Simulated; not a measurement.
# Cu4S8Y4, PBE: a self-consistent calculation at fixed positions

Program: an electronic-structure code (development build), plane waves with its own PAW datasets. The cell is strained, with displaced atoms. It was generated, and needn't be a real material.

## Input

Lengths are in Å, energies in eV and positions fractional. Keys for the starting density, mixing and convergence are left out.

```yaml
crystal:
  lattice:
    - [14.007529, 0.466291, 0.176135]
    - [0.137991, 3.911649, -0.000623]
    - [0.082363, -0.000985, 6.578535]
  atoms:
    - { symbol: Cu, position: [0.447957, 0.1932, 0.412622] }
    - { symbol: Cu, position: [0.045794, 0.797663, 0.891434] }
    - { symbol: Cu, position: [0.960619, 0.216257, 0.119311] }
    - { symbol: Cu, position: [0.550425, 0.78998, 0.698885] }
    - { symbol: S, position: [0.472804, 0.260854, 0.752497] }
    - { symbol: S, position: [0.029101, 0.759658, 0.243942] }
    - { symbol: S, position: [0.937655, 0.203061, 0.769592] }
    - { symbol: S, position: [0.523457, 0.712977, 0.222415] }
    - { symbol: "Y", position: [0.147078, 0.278266, 0.468549] }
    - { symbol: "Y", position: [0.362637, 0.792181, 0.98787] }
    - { symbol: "Y", position: [0.612962, 0.253133, 0.022455] }
    - { symbol: "Y", position: [0.862978, 0.83627, 0.520518] }
    - { symbol: S, position: [0.278412, 0.205474, 0.225121] }
    - { symbol: S, position: [0.219523, 0.719986, 0.730729] }
    - { symbol: S, position: [0.798637, 0.27778, 0.275846] }
    - { symbol: S, position: [0.72237, 0.71749, 0.801123] }
kpoints:
  mp_grid: { grid: [2, 5, 3], shift: [0.5, 0.5, 0.0] }
magnetization:
  spin_polarized: false
scf:
  occupations: { method: fermi_dirac }
  lower_state_search: "off"
hamiltonian:
  pseudopotentials: { kind: paw }
  xc: pbe
basis:
  ecutwfc: 420
```

## Result

- Free energy: -49130.4543 eV per cell, -3070.6534 eV per atom (its zero depends on the PAW datasets)
- Energy extrapolated to zero smearing: -49130.4464 eV per cell
- Valence electrons: 168
- k-points at the start of the run: 15
- Spin: not polarised

Electrons near each atom are the smooth valence density's integral over a sphere (radii in Å: Cu 1.40, S 1.32, Y 1.40). The spheres may overlap, only waves up to 11 Å⁻¹ are summed, and the values aren't ionic charges.

| Atom | Electrons |
|---|---|
| Cu 1 | 18.34 |
| Cu 2 | 18.48 |
| Cu 3 | 18.75 |
| Cu 4 | 18.66 |
| S 5 | 5.63 |
| S 6 | 5.51 |
| S 7 | 5.44 |
| S 8 | 5.47 |
| Y 9 | 8.83 |
| Y 10 | 8.87 |
| Y 11 | 8.87 |
| Y 12 | 8.94 |
| S 13 | 5.49 |
| S 14 | 5.34 |
| S 15 | 5.37 |
| S 16 | 5.29 |

Long-wave Fourier components of the smooth valence density, as its integral over the cell times exp(-iG·r), in electrons:

| h k l | d, Å | Re | Im |
|---|---|---|---|
| 1 0 0 | 13.979 | -0.50 | -1.49 |
| 2 0 0 | 6.989 | 54.8 | 2.47 |
| 0 0 1 | 6.577 | 8.97 | 5.40 |
| 1 0 1 | 6.010 | 17.1 | -6.26 |
| 1 0 -1 | 5.894 | 25.4 | 11.3 |
| 2 0 1 | 4.851 | 31.8 | -4.21 |
| 2 0 -1 | 4.731 | -12.0 | -10.9 |
| 3 0 0 | 4.660 | -2.64 | 4.52 |
| 0 1 0 | 3.905 | 20.8 | -0.76 |
| 3 0 1 | 3.848 | 43.6 | 0.75 |
| 1 1 0 | 3.829 | 0.31 | -0.74 |
| 3 0 -1 | 3.758 | 53.6 | 12.5 |
| 1 -1 0 | 3.696 | 2.09 | 0.09 |
| 2 1 0 | 3.513 | 35.5 | 6.44 |

This state isn't known to be the ground state.
